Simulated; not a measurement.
# S4Cr4, r2SCAN: a self-consistent calculation at fixed positions

Program: an electronic-structure code (development build), plane waves with its own PAW datasets. The cell is a crystal's, with a point defect. It was generated, and needn't be a real material. It carries a charge of +2 e.

## Input

Lengths are in Å, energies in eV and positions fractional. Keys for the starting density, mixing and convergence are left out.

```yaml
crystal:
  lattice:
    - [5.085122, 2.97196, -0.098747]
    - [-1.695252, 2.972325, -0.023222]
    - [3.327169, -0.081313, 5.698461]
  atoms:
    - { symbol: S, position: [0.996556, 0.984585, 0.010079] }
    - { symbol: Cr, position: [0.505751, 0.546639, 0.001639], spin: 3.0 }
    - { symbol: Cr, position: [0.274268, 0.749616, 0.486066], spin: 3.0 }
    - { symbol: Cr, position: [0.740968, 0.21967, 0.495823], spin: 3.0 }
    - { symbol: S, position: [0.046821, 0.613548, 0.245897] }
    - { symbol: S, position: [0.51136, 0.158772, 0.281048] }
    - { symbol: Cr, position: [0.487728, 0.824712, 0.715277], spin: 3.0 }
    - { symbol: S, position: [0.983709, 0.400854, 0.728241] }
kpoints:
  mp_grid: { grid: [4, 6, 3], shift: [0.5, 0.0, 0.5] }
magnetization:
  spin_polarized: true
scf:
  occupations: { method: methfessel_paxton, width: 0.094 }
hamiltonian:
  pseudopotentials: { kind: paw }
  xc: r2scan
total_charge: 2
basis:
  ecutwfc: 500
```

## Result

- Free energy: -17178.3052 eV per cell, -2147.2881 eV per atom (its zero depends on the PAW datasets)
- Energy extrapolated to zero smearing: -17178.3054 eV per cell
- Valence electrons: 78
- k-points at the start of the run: 36
- Spin: collinear
- Total spin moment of the cell: about 5.9 μB

Electrons near each atom are the smooth valence density's integral over a sphere (radii in Å: S 1.32, Cr 1.40). The spheres may overlap, only waves up to 11 Å⁻¹ are summed, and the values aren't ionic charges. The spin moments are the program's own, from other spheres that don't overlap.

| Atom | Electrons | Spin moment, μB |
|---|---|---|
| S 1 | 5.13 | 0.10 |
| Cr 2 | 13.13 | 3.07 |
| Cr 3 | 13.65 | 2.55 |
| Cr 4 | 13.51 | 2.46 |
| S 5 | 5.35 | -0.09 |
| S 6 | 5.61 | -0.13 |
| Cr 7 | 13.49 | -2.83 |
| S 8 | 5.33 | -0.02 |

Long-wave Fourier components of the smooth valence density, as the integral over the cell of the density times exp(-iG·r), in electrons:

| h k l | d, Å | Re | Im |
|---|---|---|---|
| 0 0 1 | 5.733 | -11.8 | 5.58 |
| 1 0 0 | 5.309 | -17.8 | -0.78 |
| 1 0 1 | 5.168 | -3.31 | -6.74 |
| 0 1 -1 | 3.291 | -2.63 | -0.69 |
| 0 1 0 | 3.267 | -3.27 | 9.86 |
| 1 0 -1 | 3.256 | -1.64 | 6.84 |
| 1 0 2 | 3.158 | -2.02 | 3.37 |
| 1 1 0 | 2.971 | 21.4 | -7.74 |
| 1 -1 1 | 2.945 | 19.4 | -4.27 |
| 2 0 1 | 2.944 | 23.5 | 5.08 |
| 0 0 2 | 2.867 | 14.3 | -2.14 |
| 1 1 -1 | 2.669 | -18.2 | 2.00 |
| 2 0 0 | 2.655 | 7.88 | 1.34 |
| 1 -1 0 | 2.625 | -15.8 | 10.4 |

This state isn't known to be the ground state.
